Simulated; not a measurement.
# Mn4O4, PBE: a self-consistent calculation at fixed positions

Program: an electronic-structure code (development build), plane waves with its own PAW datasets. The cell is strained, with displaced atoms. It was generated, and needn't be a real material.

## Input

Lengths are in Å, energies in eV and positions fractional. Keys for the starting density, mixing and convergence are left out.

```yaml
crystal:
  lattice:
    - [-2.286256, 2.28573, 4.572531]
    - [2.283314, -2.277863, 4.567127]
    - [2.282116, 2.279127, 0.001231]
  atoms:
    - { symbol: Mn, position: [0.998461, 0.999153, 0.00935] }
    - { symbol: Mn, position: [0.000821, 0.500681, 0.508736] }
    - { symbol: Mn, position: [0.492403, 0.003066, 0.504782] }
    - { symbol: Mn, position: [0.504593, 0.494297, 0.004558] }
    - { symbol: O, position: [0.255828, 0.242092, 0.000485] }
    - { symbol: O, position: [0.253134, 0.754737, 0.505953] }
    - { symbol: O, position: [0.74451, 0.258744, 0.504028] }
    - { symbol: O, position: [0.744093, 0.747956, 0.997801] }
kpoints:
  mp_grid: { grid: [4, 4, 6], shift: [0.0, 0.5, 0.5] }
magnetization:
  spin_polarized: false
scf:
  occupations: { method: fermi_dirac }
  lower_state_search: "off"
hamiltonian:
  pseudopotentials: { kind: paw }
  xc: pbe
basis:
  ecutwfc: 420
```

## Result

- Free energy: -17854.9387 eV per cell, -2231.8673 eV per atom (its zero depends on the PAW datasets)
- Energy extrapolated to zero smearing: -17854.4268 eV per cell
- Valence electrons: 84
- k-points at the start of the run: 48
- Spin: not polarised

Electrons near each atom are the smooth valence density's integral over a sphere (radii in Å: Mn 1.40, O 0.95). The spheres may overlap, only waves up to 11 Å⁻¹ are summed, and the values aren't ionic charges.

| Atom | Electrons |
|---|---|
| Mn 1 | 14.04 |
| Mn 2 | 14.04 |
| Mn 3 | 14.11 |
| Mn 4 | 14.10 |
| O 5 | 5.54 |
| O 6 | 5.53 |
| O 7 | 5.54 |
| O 8 | 5.53 |

Long-wave Fourier components of the smooth valence density, as its integral over the cell times exp(-iG·r), in electrons:

| h k l | d, Å | Re | Im |
|---|---|---|---|
| 1 0 0 | 5.278 | -0.68 | -0.19 |
| 0 1 0 | 5.270 | 0.07 | -0.57 |
| 1 1 0 | 4.570 | 0.00 | -0.67 |
| 1 -1 0 | 3.229 | 0.00 | -2.13 |
| 0 0 1 | 3.225 | 0.00 | 0.32 |
| 2 1 0 | 2.757 | 0.09 | 1.38 |
| 1 2 0 | 2.754 | 0.02 | -0.45 |
| 1 0 -1 | 2.753 | -0.10 | 0.96 |
| 0 1 1 | 2.753 | 0.12 | -0.69 |
| 1 0 1 | 2.751 | -0.08 | 0.84 |
| 0 1 -1 | 2.749 | 0.36 | 0.39 |
| 2 0 0 | 2.639 | 22.1 | 0.32 |
| 1 1 1 | 2.636 | 22.1 | -1.02 |
| 0 2 0 | 2.635 | 22.1 | 0.52 |

This state isn't known to be the ground state.
